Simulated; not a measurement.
# B3C2Y2, a composed functional: a self-consistent calculation at fixed positions

Program: an electronic-structure code (development build), plane waves with its own PAW datasets. The cell is strained, with displaced atoms. It was generated, and needn't be a real material.

## Input

Lengths are in Å, energies in eV and positions fractional. Keys for the starting density, mixing and convergence are left out.

```yaml
crystal:
  lattice:
    - [3.430811, -0.009356, 0.056235]
    - [1.734317, -7.110075, -0.029613]
    - [-0.059968, -0.030457, -3.619532]
  atoms:
    - { symbol: B, position: [0.013043, 0.000234, 0.005592] }
    - { symbol: C, position: [0.083114, 0.78165, 0.997966] }
    - { symbol: C, position: [0.905626, 0.210398, 0.007225] }
    - { symbol: B, position: [0.22333, 0.562856, 0.00141] }
    - { symbol: B, position: [0.801248, 0.427843, 0.002921] }
    - { symbol: "Y", position: [0.350007, 0.270319, 0.510018] }
    - { symbol: "Y", position: [0.628961, 0.731081, 0.507616] }
kpoints:
  mp_grid: { grid: [5, 3, 5], shift: [0.5, 0.0, 0.0] }
magnetization:
  spin_polarized: false
scf:
  occupations: { method: fermi_dirac, width: 0.1182 }
  lower_state_search: "off"
hamiltonian:
  pseudopotentials: { kind: paw }
  xc: { exchange: { rpbe: 0.15, rpw86: 0.85 }, correlation: pbesol }
basis:
  ecutwfc: 420
```

## Result

- Free energy: -8769.0843 eV per cell, -1252.7263 eV per atom (its zero depends on the PAW datasets)
- Energy extrapolated to zero smearing: -8769.0307 eV per cell
- Valence electrons: 39
- k-points at the start of the run: 38
- Spin: not polarised

Electrons near each atom are the smooth valence density's integral over a sphere (radii in Å: B 1.15, C 1.06, Y 1.40). The spheres may overlap, only waves up to 11 Å⁻¹ are summed, and the values aren't ionic charges.

| Atom | Electrons |
|---|---|
| B 1 | 3.32 |
| C 2 | 4.17 |
| C 3 | 4.24 |
| B 4 | 3.18 |
| B 5 | 3.21 |
| Y 6 | 9.05 |
| Y 7 | 9.03 |

Long-wave Fourier components of the smooth valence density, as its integral over the cell times exp(-iG·r), in electrons:

| h k l | d, Å | Re | Im |
|---|---|---|---|
| 0 1 0 | 7.105 | -2.92 | -0.09 |
| 0 0 1 | 3.618 | -1.72 | 0.51 |
| 0 2 0 | 3.552 | -13.3 | -0.01 |
| 1 1 0 | 3.338 | -2.12 | -0.43 |
| 1 0 0 | 3.329 | -0.55 | -0.53 |
| 0 1 1 | 3.246 | 1.27 | -0.19 |
| 0 1 -1 | 3.202 | 1.41 | 0.06 |
| 1 2 0 | 2.785 | 5.21 | 0.16 |
| 1 -1 0 | 2.770 | 6.32 | 0.63 |
| 0 2 1 | 2.556 | 7.02 | -0.65 |
| 0 2 -1 | 2.514 | 6.96 | 0.27 |
| 1 0 -1 | 2.495 | 9.90 | 0.75 |
| 1 1 -1 | 2.489 | 9.76 | 0.82 |
| 1 1 1 | 2.420 | 9.03 | 0.02 |

This state isn't known to be the ground state.
